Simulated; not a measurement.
# Sn2C4B4, a composed functional: a self-consistent calculation at fixed positions

Program: an electronic-structure code (development build), plane waves with its own PAW datasets. The cell is a known structure type with other elements put in, at an estimated volume. It was generated, and needn't be a real material.

## Input

Lengths are in Å, energies in eV and positions fractional. Keys for the starting density, mixing and convergence are left out.

```yaml
crystal:
  lattice:
    - [5.23513, 0.0, 0.0]
    - [0.0, 5.23513, 0.0]
    - [0.0, 0.0, 3.729732]
  atoms:
    - { symbol: Sn, position: [0.0, 0.0, 0.0] }
    - { symbol: Sn, position: [0.5, 0.5, 0.0] }
    - { symbol: C, position: [0.16, 0.66, 0.5] }
    - { symbol: C, position: [0.34, 0.16, 0.5] }
    - { symbol: C, position: [0.84, 0.34, 0.5] }
    - { symbol: C, position: [0.66, 0.84, 0.5] }
    - { symbol: B, position: [0.361, 0.861, 0.5] }
    - { symbol: B, position: [0.139, 0.361, 0.5] }
    - { symbol: B, position: [0.639, 0.139, 0.5] }
    - { symbol: B, position: [0.861, 0.639, 0.5] }
kpoints:
  mp_grid: { grid: [4, 4, 5], shift: [0.0, 0.0, 0.5] }
magnetization:
  spin_polarized: false
scf:
  occupations: { method: fermi_dirac }
  lower_state_search: "off"
hamiltonian:
  pseudopotentials: { kind: paw }
  xc:
    exchange: { pbe: { weight: 1.0, kappa: 1.096, mu: 0.1339 } }
    correlation: { pbe: { weight: 1.0, beta: 0.035 } }
basis:
  ecutwfc: 420
```

## Result

- Free energy: -13537.5629 eV per cell, -1353.7563 eV per atom (its zero depends on the PAW datasets)
- Energy extrapolated to zero smearing: -13537.5429 eV per cell
- Valence electrons: 56
- k-points at the start of the run: 18
- Spin: not polarised

Electrons near each atom are the smooth valence density's integral over a sphere (radii in Å: Sn 1.40, C 1.06, B 1.15). The spheres may overlap, only waves up to 11 Å⁻¹ are summed, and the values aren't ionic charges.

| Atom | Electrons |
|---|---|
| Sn 1 | 12.17 |
| Sn 2 | 12.17 |
| C 3 | 4.38 |
| C 4 | 4.38 |
| C 5 | 4.38 |
| C 6 | 4.38 |
| B 7 | 3.96 |
| B 8 | 3.96 |
| B 9 | 3.96 |
| B 10 | 3.96 |

Long-wave Fourier components of the smooth valence density, as its integral over the cell times exp(-iG·r), in electrons:

| h k l | d, Å | Re | Im |
|---|---|---|---|
| 0 0 1 | 3.730 | 0.17 | 0.00 |
| 1 1 0 | 3.702 | 12.7 | 0.00 |
| 1 -1 0 | 3.702 | 12.7 | 0.00 |
| 1 1 1 | 2.627 | 18.6 | 0.00 |
| 1 1 -1 | 2.627 | 18.6 | 0.00 |
| 1 -1 1 | 2.627 | 18.6 | 0.00 |
| 1 -1 -1 | 2.627 | 18.6 | 0.00 |
| 0 2 0 | 2.618 | 9.89 | 0.00 |
| 2 0 0 | 2.618 | 9.89 | 0.00 |
| 1 2 0 | 2.341 | -2.85 | 0.00 |
| 1 -2 0 | 2.341 | 2.85 | 0.00 |
| 2 1 0 | 2.341 | 2.85 | 0.00 |
| 2 -1 0 | 2.341 | -2.85 | 0.00 |
| 0 2 1 | 2.143 | 14.6 | 0.00 |

This state isn't known to be the ground state.
